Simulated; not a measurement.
# Sr2ZnZrO6, PBE: a self-consistent calculation at fixed positions

Program: an electronic-structure code (development build), plane waves with its own PAW datasets. The cell is a known structure type with other elements put in, at an estimated volume. It was generated, and needn't be a real material.

## Input

Lengths are in Å, energies in eV and positions fractional. Keys for the starting density, mixing and convergence are left out.

```yaml
crystal:
  lattice:
    - [0.0, 5.621576, 0.0]
    - [5.621576, 0.0, 0.0]
    - [2.810788, 2.810788, -4.018042]
  atoms:
    - { symbol: Sr, position: [0.75, 0.25, 0.5] }
    - { symbol: Sr, position: [0.25, 0.75, 0.5] }
    - { symbol: Zn, position: [0.0, 0.0, 0.0] }
    - { symbol: Zr, position: [0.5, 0.5, 0.0] }
    - { symbol: O, position: [0.26114, 0.26114, 0.47772] }
    - { symbol: O, position: [0.73886, 0.73886, 0.52228] }
    - { symbol: O, position: [0.29333, 0.22558, 0.0] }
    - { symbol: O, position: [0.22558, 0.70667, 0.0] }
    - { symbol: O, position: [0.70667, 0.77442, 0.0] }
    - { symbol: O, position: [0.77442, 0.29333, 0.0] }
kpoints:
  mp_grid: { grid: [4, 4, 5], shift: [0.5, 0.5, 0.0] }
magnetization:
  spin_polarized: false
scf:
  occupations: { method: fermi_dirac }
  lower_state_search: "off"
hamiltonian:
  pseudopotentials: { kind: paw }
  xc: pbe
basis:
  ecutwfc: 420
```

## Result

- Free energy: -18002.8209 eV per cell, -1800.2821 eV per atom (its zero depends on the PAW datasets)
- Energy extrapolated to zero smearing: -18002.7022 eV per cell
- Valence electrons: 80
- k-points at the start of the run: 40
- Spin: not polarised

Electrons near each atom are the smooth valence density's integral over a sphere (radii in Å: Sr 1.40, Zn 1.40, Zr 1.40, O 0.95). The spheres may overlap, only waves up to 11 Å⁻¹ are summed, and the values aren't ionic charges.

| Atom | Electrons |
|---|---|
| Sr 1 | 8.03 |
| Sr 2 | 8.03 |
| Zn 3 | 11.57 |
| Zr 4 | 11.68 |
| O 5 | 5.71 |
| O 6 | 5.71 |
| O 7 | 5.70 |
| O 8 | 5.70 |
| O 9 | 5.70 |
| O 10 | 5.70 |

Long-wave Fourier components of the smooth valence density, as its integral over the cell times exp(-iG·r), in electrons:

| h k l | d, Å | Re | Im |
|---|---|---|---|
| 0 1 0 | 4.606 | -0.56 | 0.00 |
| 0 1 1 | 4.606 | -0.56 | 0.00 |
| 1 0 0 | 4.606 | -0.56 | 0.00 |
| 1 0 1 | 4.606 | -0.56 | 0.00 |
| 0 0 1 | 4.018 | 15.4 | 0.00 |
| 1 1 1 | 3.975 | 14.4 | 0.00 |
| 1 -1 0 | 3.975 | 14.4 | 0.00 |
| 1 1 0 | 2.826 | 12.9 | 0.00 |
| 1 1 2 | 2.826 | 12.9 | 0.00 |
| 1 -1 1 | 2.826 | 12.9 | 0.00 |
| 1 -1 -1 | 2.826 | 12.9 | 0.00 |
| 0 2 1 | 2.811 | 15.1 | 0.00 |
| 2 0 1 | 2.811 | 15.1 | 0.00 |
| 0 1 2 | 2.418 | 3.60 | 0.00 |

This state isn't known to be the ground state.
